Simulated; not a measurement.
# S4GeHgTi2, PBE: a self-consistent calculation at fixed positions

Program: an electronic-structure code (development build), plane waves with its own PAW datasets. The cell is a known structure type with other elements put in, at an estimated volume. It was generated, and needn't be a real material.

## Input

Lengths are in Å, energies in eV and positions fractional. Keys for the starting density, mixing and convergence are left out.

```yaml
crystal:
  lattice:
    - [0.0, 5.52802575, 0.0]
    - [5.52802575, 0.0, 0.0]
    - [2.76401338, 2.76401338, -5.31027237]
  atoms:
    - { symbol: S, position: [0.4, 0.4, 0.7358] }
    - { symbol: S, position: [0.6, 0.1358, 0.2642] }
    - { symbol: S, position: [0.8642, 0.8642, 0.7358] }
    - { symbol: S, position: [0.1358, 0.6, 0.2642] }
    - { symbol: Ge, position: [0.5, 0.5, 0.0] }
    - { symbol: Hg, position: [0.0, 0.0, 0.0] }
    - { symbol: Ti, position: [0.75, 0.25, 0.5], spin: 1, spin_axis: [-0.11551, -0.50015, -0.8582] }
    - { symbol: Ti, position: [0.25, 0.75, 0.5], spin: 1, spin_axis: [-0.16731, 0.07432, 0.9831] }
kpoints:
  mp_grid: { grid: [4, 4, 4], shift: [0.0, 0.0, 0.0] }
magnetization:
  noncollinear: true
  spin_orbit: false
scf:
  occupations: { method: fermi_dirac }
hamiltonian:
  pseudopotentials: { kind: paw }
  xc: pbe
basis:
  ecutwfc: 420
```

## Result

- Free energy: -26718.5925 eV per cell, -3339.8241 eV per atom (its zero depends on the PAW datasets)
- Energy extrapolated to zero smearing: -26718.4740 eV per cell
- Valence electrons: 82
- k-points at the start of the run: 13
- Spin: spinor wavefunctions
- Total spin moment of the cell: about (-0.3, -0.5, 0.1) μB

Electrons near each atom are the smooth valence density's integral over a sphere (radii in Å: S 1.32, Ge 1.40, Hg 1.40, Ti 1.40). The spheres may overlap, only waves up to 11 Å⁻¹ are summed, and the values aren't ionic charges. The spin moments are the program's own, under a smooth weight round each atom that overlaps its neighbours', so an atom can show some of a neighbour's spin and they needn't add up to the total.

| Atom | Electrons | Spin moment (x, y, z), μB |
|---|---|---|
| S 1 | 5.59 | 0.00, -0.01, 0.00 |
| S 2 | 5.59 | 0.00, -0.01, 0.00 |
| S 3 | 5.59 | 0.00, -0.01, 0.00 |
| S 4 | 5.59 | 0.00, -0.01, 0.00 |
| Ge 5 | 13.23 | -0.01, -0.01, 0.00 |
| Hg 6 | 18.72 | 0.00, 0.00, 0.00 |
| Ti 7 | 11.18 | -0.12, -0.18, 0.05 |
| Ti 8 | 11.18 | -0.12, -0.18, 0.06 |

Long-wave Fourier components of the smooth valence density, as its integral over the cell times exp(-iG·r), in electrons:

| h k l | d, Å | Re | Im |
|---|---|---|---|
| 0 0 1 | 5.310 | 7.38 | 0.00 |
| 0 1 0 | 4.904 | 3.34 | 0.00 |
| 0 1 1 | 4.904 | 3.34 | 0.00 |
| 1 0 0 | 4.904 | 3.34 | 0.00 |
| 1 0 1 | 4.904 | 3.34 | 0.00 |
| 1 -1 0 | 3.909 | 8.67 | 0.00 |
| 1 1 1 | 3.909 | 8.67 | 0.00 |
| 1 1 0 | 3.148 | 38.0 | 11.2 |
| 1 -1 1 | 3.148 | 38.0 | 11.2 |
| 1 -1 -1 | 3.148 | 38.0 | -11.2 |
| 1 1 2 | 3.148 | 38.0 | -11.2 |
| 0 1 -1 | 2.981 | 3.82 | 0.00 |
| 1 0 -1 | 2.981 | 3.82 | 0.00 |
| 0 1 2 | 2.981 | 3.82 | 0.00 |

This state isn't known to be the ground state.
